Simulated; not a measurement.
# IrMn3N, PBE0: a self-consistent calculation at fixed positions

Program: an electronic-structure code (development build), plane waves with its own PAW datasets. The cell matches entry 1009040 of the Crystallography Open Database, at 0.983 times its volume per atom.

## Input

Lengths are in Å, energies in eV and positions fractional. Keys for the starting density, mixing and convergence are left out.

```yaml
crystal:
  lattice:
    - [3.890868, 0.0, 0.0]
    - [0.0, 3.890868, 0.0]
    - [0.0, 0.0, 3.890868]
  atoms:
    - { symbol: Ir, position: [0.0, 0.0, 0.0] }
    - { symbol: Mn, position: [0.0, 0.5, 0.5] }
    - { symbol: Mn, position: [0.5, 0.0, 0.5] }
    - { symbol: Mn, position: [0.5, 0.5, 0.0] }
    - { symbol: "N", position: [0.5, 0.5, 0.5] }
kpoints:
  mp_grid: { grid: [3, 3, 3], shift: [0, 0, 0] }
magnetization:
  spin_polarized: false
scf:
  occupations: { method: fermi_dirac, width: 0.0993 }
hamiltonian:
  pseudopotentials: { kind: paw }
  xc: pbe0
basis:
  ecutwfc: 420
```

## Result

The hybrid ran on the mesh above. Its free energy and density were then corrected to a 5×5×5 mesh, by adding the change that a PBE run showed between the two meshes.

- Free energy: -24005.8542 eV per cell, -4801.1708 eV per atom (its zero depends on the PAW datasets)
- Valence electrons: 67
- k-points at the start of the run: 4
- Spin: not polarised

Electrons near each atom are the smooth valence density's integral over a sphere (radii in Å: Ir 1.40, Mn 1.40, N 1.02). The spheres may overlap, only waves up to 11 Å⁻¹ are summed, and the values aren't ionic charges.

| Atom | Electrons |
|---|---|
| Ir 1 | 15.87 |
| Mn 2 | 15.05 |
| Mn 3 | 15.05 |
| Mn 4 | 15.05 |
| N 5 | 5.18 |

Long-wave Fourier components of the smooth valence density, as its integral over the cell times exp(-iG·r), in electrons:

| h k l | d, Å | Re | Im |
|---|---|---|---|
| 0 0 1 | 3.891 | -3.44 | 0.00 |
| 0 1 0 | 3.891 | -3.44 | 0.00 |
| 1 0 0 | 3.891 | -3.44 | 0.00 |
| 0 1 1 | 2.751 | 2.21 | 0.00 |
| 0 1 -1 | 2.751 | 2.21 | 0.00 |
| 1 0 1 | 2.751 | 2.21 | 0.00 |
| 1 0 -1 | 2.751 | 2.21 | 0.00 |
| 1 1 0 | 2.751 | 2.21 | 0.00 |
| 1 -1 0 | 2.751 | 2.21 | 0.00 |
| 1 1 1 | 2.246 | 29.2 | 0.00 |
| 1 1 -1 | 2.246 | 29.2 | 0.00 |
| 1 -1 1 | 2.246 | 29.2 | 0.00 |
| 1 -1 -1 | 2.246 | 29.2 | 0.00 |
| 0 0 2 | 1.945 | 29.0 | 0.00 |

This state isn't known to be the ground state.
